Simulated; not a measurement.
# Mn2Ge2Er, PBE: a self-consistent calculation at fixed positions

Program: an electronic-structure code (development build), plane waves with its own PAW datasets. The cell is a known structure type with other elements put in, then strained and with its atoms displaced. It was generated, and needn't be a real material.

## Input

Lengths are in Å, energies in eV and positions fractional. Keys for the starting density, mixing and convergence are left out.

```yaml
crystal:
  lattice:
    - [0.026838, 4.020976, -0.044087]
    - [4.011553, 0.026838, -0.026952]
    - [2.054896, 2.082306, -5.357884]
  atoms:
    - { symbol: Mn, position: [0.753327, 0.223701, 0.502464] }
    - { symbol: Mn, position: [0.236454, 0.747883, 0.509078] }
    - { symbol: Ge, position: [0.36935, 0.418576, 0.256344] }
    - { symbol: Ge, position: [0.627071, 0.573103, 0.760868] }
    - { symbol: Er, position: [0.029941, 0.986998, 0.974937] }
kpoints:
  mp_grid: { grid: [5, 5, 4], shift: [0.5, 0.0, 0.5] }
magnetization:
  spin_polarized: false
scf:
  occupations: { method: fermi_dirac }
  lower_state_search: "off"
hamiltonian:
  pseudopotentials: { kind: paw }
  xc: pbe
basis:
  ecutwfc: 420
```

## Result

- Free energy: -28474.8256 eV per cell, -5694.9651 eV per atom (its zero depends on the PAW datasets)
- Energy extrapolated to zero smearing: -28474.4444 eV per cell
- Valence electrons: 80
- k-points at the start of the run: 50
- Spin: not polarised

Electrons near each atom are the smooth valence density's integral over a sphere (radii in Å: Mn 1.40, Ge 1.40, Er 1.40). The spheres may overlap, only waves up to 11 Å⁻¹ are summed, and the values aren't ionic charges.

| Atom | Electrons |
|---|---|
| Mn 1 | 14.68 |
| Mn 2 | 14.72 |
| Ge 3 | 13.35 |
| Ge 4 | 13.37 |
| Er 5 | 19.99 |

Long-wave Fourier components of the smooth valence density, as its integral over the cell times exp(-iG·r), in electrons:

| h k l | d, Å | Re | Im |
|---|---|---|---|
| 0 0 1 | 5.321 | -7.54 | 3.90 |
| 1 0 1 | 3.788 | -0.17 | 0.17 |
| 0 1 1 | 3.770 | 3.39 | 4.10 |
| 0 1 0 | 3.737 | -0.98 | 1.01 |
| 1 0 0 | 3.734 | 2.50 | -3.22 |
| 1 1 1 | 2.858 | 12.1 | -1.31 |
| 1 -1 0 | 2.821 | 11.3 | -2.85 |
| 1 0 2 | 2.689 | 25.7 | 0.51 |
| 0 1 2 | 2.675 | 30.3 | 3.93 |
| 0 0 2 | 2.660 | 13.8 | 4.70 |
| 0 1 -1 | 2.640 | 20.3 | -0.49 |
| 1 0 -1 | 2.631 | 23.8 | -3.76 |
| 1 1 2 | 2.545 | 26.8 | 3.88 |
| 1 -1 1 | 2.499 | 36.5 | -3.53 |

This state isn't known to be the ground state.
